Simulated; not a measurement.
# Cu2TmGe2, a composed functional: a self-consistent calculation at fixed positions

Program: an electronic-structure code (development build), plane waves with its own PAW datasets. The cell is strained, with displaced atoms. It was generated, and needn't be a real material.

## Input

Lengths are in Å, energies in eV and positions fractional. Keys for the starting density, mixing and convergence are left out.

```yaml
crystal:
  lattice:
    - [0.000994, 4.037836, 0.000652]
    - [4.035752, 0.000994, -0.002218]
    - [2.021243, 2.018571, -5.217179]
  atoms:
    - { symbol: Cu, position: [0.424531, 0.335974, 0.251382] }
    - { symbol: Cu, position: [0.646941, 0.65366, 0.789772] }
    - { symbol: Tm, position: [0.962461, 0.029519, 0.037858] }
    - { symbol: Ge, position: [0.737747, 0.279958, 0.505843] }
    - { symbol: Ge, position: [0.242773, 0.790057, 0.47592] }
kpoints:
  mp_grid: { grid: [5, 5, 4], shift: [0.0, 0.0, 0.0] }
magnetization:
  spin_polarized: false
scf:
  occupations: { method: fermi_dirac, width: 0.1005 }
  lower_state_search: "off"
hamiltonian:
  pseudopotentials: { kind: paw }
  xc: { exchange: { rpbe: 0.57, pbe: 0.43 }, correlation: lda }
basis:
  ecutwfc: 420
```

## Result

- Free energy: -34986.2368 eV per cell, -6997.2474 eV per atom (its zero depends on the PAW datasets)
- Energy extrapolated to zero smearing: -34986.0439 eV per cell
- Valence electrons: 89
- k-points at the start of the run: 51
- Spin: not polarised

Electrons near each atom are the smooth valence density's integral over a sphere (radii in Å: Cu 1.40, Tm 1.40, Ge 1.40). The spheres may overlap, only waves up to 11 Å⁻¹ are summed, and the values aren't ionic charges.

| Atom | Electrons |
|---|---|
| Cu 1 | 19.20 |
| Cu 2 | 18.74 |
| Tm 3 | 20.95 |
| Ge 4 | 13.14 |
| Ge 5 | 13.28 |

Long-wave Fourier components of the smooth valence density, as the integral over the cell of the density times exp(-iG·r), in electrons:

| h k l | d, Å | Re | Im |
|---|---|---|---|
| 0 0 1 | 5.216 | -0.72 | -6.60 |
| 1 0 0 | 3.766 | -6.98 | 9.60 |
| 0 1 1 | 3.765 | -11.1 | -4.75 |
| 1 0 1 | 3.765 | -5.88 | 7.86 |
| 0 1 0 | 3.763 | 0.79 | -3.97 |
| 1 1 1 | 2.855 | 22.5 | -9.69 |
| 1 -1 0 | 2.854 | 22.1 | -5.94 |
| 0 1 2 | 2.636 | 17.4 | -10.7 |
| 1 0 -1 | 2.635 | 29.8 | 5.26 |
| 1 0 2 | 2.635 | 31.5 | -10.5 |
| 0 1 -1 | 2.633 | 33.2 | 4.82 |
| 0 0 2 | 2.608 | 4.63 | 2.10 |
| 1 1 2 | 2.505 | 38.6 | -10.7 |
| 1 -1 -1 | 2.505 | 38.8 | 11.1 |

This state isn't known to be the ground state. Spin polarisation was switched off, and a magnetic state may lie much lower.
